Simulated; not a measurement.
# Ag2Sc2O4, PBE: a self-consistent calculation at fixed positions

Program: an electronic-structure code (development build), plane waves with its own PAW datasets. The cell is strained, with displaced atoms. It was generated, and needn't be a real material.

## Input

Lengths are in Å, energies in eV and positions fractional. Keys for the starting density, mixing and convergence are left out.

```yaml
crystal:
  lattice:
    - [1.639485, 2.802326, -0.002211]
    - [-1.583372, 2.76993, -0.006569]
    - [0.016696, -0.019421, 12.319674]
  atoms:
    - { symbol: Ag, position: [0.32933, 0.339559, 0.252448] }
    - { symbol: Ag, position: [0.669667, 0.670165, 0.751377] }
    - { symbol: Sc, position: [0.995532, 0.005144, 0.99887] }
    - { symbol: Sc, position: [0.000824, 0.993319, 0.499589] }
    - { symbol: O, position: [0.327208, 0.346184, 0.083991] }
    - { symbol: O, position: [0.680755, 0.661785, 0.578705] }
    - { symbol: O, position: [0.341231, 0.328037, 0.41669] }
    - { symbol: O, position: [0.664859, 0.67236, 0.91699] }
kpoints:
  mp_grid: { grid: [6, 6, 2], shift: [0.0, 0.0, 0.5] }
magnetization:
  spin_polarized: false
scf:
  occupations: { method: fermi_dirac }
  lower_state_search: "off"
hamiltonian:
  pseudopotentials: { kind: paw }
  xc: pbe
basis:
  ecutwfc: 420
```

## Result

- Free energy: -21730.7095 eV per cell, -2716.3387 eV per atom (its zero depends on the PAW datasets)
- Energy extrapolated to zero smearing: -21730.7095 eV per cell
- Valence electrons: 84
- k-points at the start of the run: 36
- Spin: not polarised

Electrons near each atom are the smooth valence density's integral over a sphere (radii in Å: Ag 1.40, Sc 1.40, O 0.95). The spheres may overlap, only waves up to 11 Å⁻¹ are summed, and the values aren't ionic charges.

| Atom | Electrons |
|---|---|
| Ag 1 | 18.14 |
| Ag 2 | 18.09 |
| Sc 3 | 10.02 |
| Sc 4 | 10.08 |
| O 5 | 5.72 |
| O 6 | 5.73 |
| O 7 | 5.74 |
| O 8 | 5.74 |

Long-wave Fourier components of the smooth valence density, as the integral over the cell of the density times exp(-iG·r), in electrons:

| h k l | d, Å | Re | Im |
|---|---|---|---|
| 0 0 1 | 12.320 | -0.22 | -0.15 |
| 0 0 2 | 6.160 | -3.86 | 1.13 |
| 0 0 3 | 4.106 | -0.20 | 0.07 |
| 0 0 4 | 3.080 | 30.0 | -1.18 |
| 1 0 0 | 2.814 | -8.05 | 0.29 |
| 1 1 0 | 2.786 | -9.07 | 0.83 |
| 0 1 0 | 2.765 | -9.00 | 0.55 |
| 1 0 1 | 2.744 | -27.9 | 0.24 |
| 1 0 -1 | 2.743 | 27.9 | -0.12 |
| 1 1 -1 | 2.719 | -26.9 | 0.25 |
| 1 1 1 | 2.715 | 27.4 | -1.18 |
| 0 1 -1 | 2.700 | 27.0 | -0.68 |
| 0 1 1 | 2.696 | -27.1 | 0.90 |
| 1 0 2 | 2.560 | 17.6 | -0.31 |

This state isn't known to be the ground state.
